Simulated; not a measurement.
# Ca2Sb2Cu2, PBE: a self-consistent calculation at fixed positions

Program: an electronic-structure code (development build), plane waves with its own PAW datasets. The cell is disordered. It was generated, and needn't be a real material.

## Input

Lengths are in Å, energies in eV and positions fractional. Keys for the starting density, mixing and convergence are left out.

```yaml
crystal:
  lattice:
    - [6.094158, 0.52773, 0.626557]
    - [-0.745655, 5.331521, 0.804812]
    - [0.761739, 0.023457, 4.578337]
  atoms:
    - { symbol: Ca, position: [0.057637, 0.357702, 0.26273] }
    - { symbol: Ca, position: [0.576209, 0.696513, 0.598903] }
    - { symbol: Sb, position: [0.349305, 0.179043, 0.667166] }
    - { symbol: Sb, position: [0.270758, 0.872572, 0.219826] }
    - { symbol: Cu, position: [0.887413, 0.797537, 0.972093] }
    - { symbol: Cu, position: [0.747874, 0.256613, 0.887757] }
kpoints:
  mp_grid: { grid: [3, 4, 4], shift: [0.0, 0.0, 0.0] }
magnetization:
  spin_polarized: false
scf:
  occupations: { method: fermi_dirac }
  lower_state_search: "off"
hamiltonian:
  pseudopotentials: { kind: paw }
  xc: pbe
basis:
  ecutwfc: 420
```

## Result

- Free energy: -29853.1886 eV per cell, -4975.5314 eV per atom (its zero depends on the PAW datasets)
- Energy extrapolated to zero smearing: -29853.1470 eV per cell
- Valence electrons: 88
- k-points at the start of the run: 26
- Spin: not polarised

Electrons near each atom are the smooth valence density's integral over a sphere (radii in Å: Ca 1.40, Sb 1.40, Cu 1.40). The spheres may overlap, only waves up to 11 Å⁻¹ are summed, and the values aren't ionic charges.

| Atom | Electrons |
|---|---|
| Ca 1 | 8.55 |
| Ca 2 | 8.53 |
| Sb 3 | 13.21 |
| Sb 4 | 13.20 |
| Cu 5 | 18.25 |
| Cu 6 | 18.24 |

Long-wave Fourier components of the smooth valence density, as the integral over the cell of the density times exp(-iG·r), in electrons:

| h k l | d, Å | Re | Im |
|---|---|---|---|
| 1 0 0 | 5.915 | 4.42 | 6.90 |
| 0 1 0 | 5.384 | 10.7 | -1.73 |
| 0 0 1 | 4.431 | 19.1 | 9.40 |
| 1 -1 0 | 4.136 | -3.14 | -14.4 |
| 1 0 1 | 4.122 | -0.25 | 10.7 |
| 1 1 0 | 3.843 | -0.97 | -2.25 |
| 0 1 1 | 3.690 | 19.6 | 4.29 |
| 1 1 1 | 3.410 | 1.95 | 15.7 |
| 0 1 -1 | 3.204 | -8.54 | 4.11 |
| 1 0 -1 | 3.160 | 34.8 | 31.1 |
| 1 -1 1 | 3.151 | 0.91 | -1.29 |
| 2 0 0 | 2.958 | -16.1 | 16.2 |
| 1 -1 -1 | 2.911 | -11.7 | -16.0 |
| 2 0 1 | 2.841 | -19.8 | 8.49 |

This state isn't known to be the ground state.
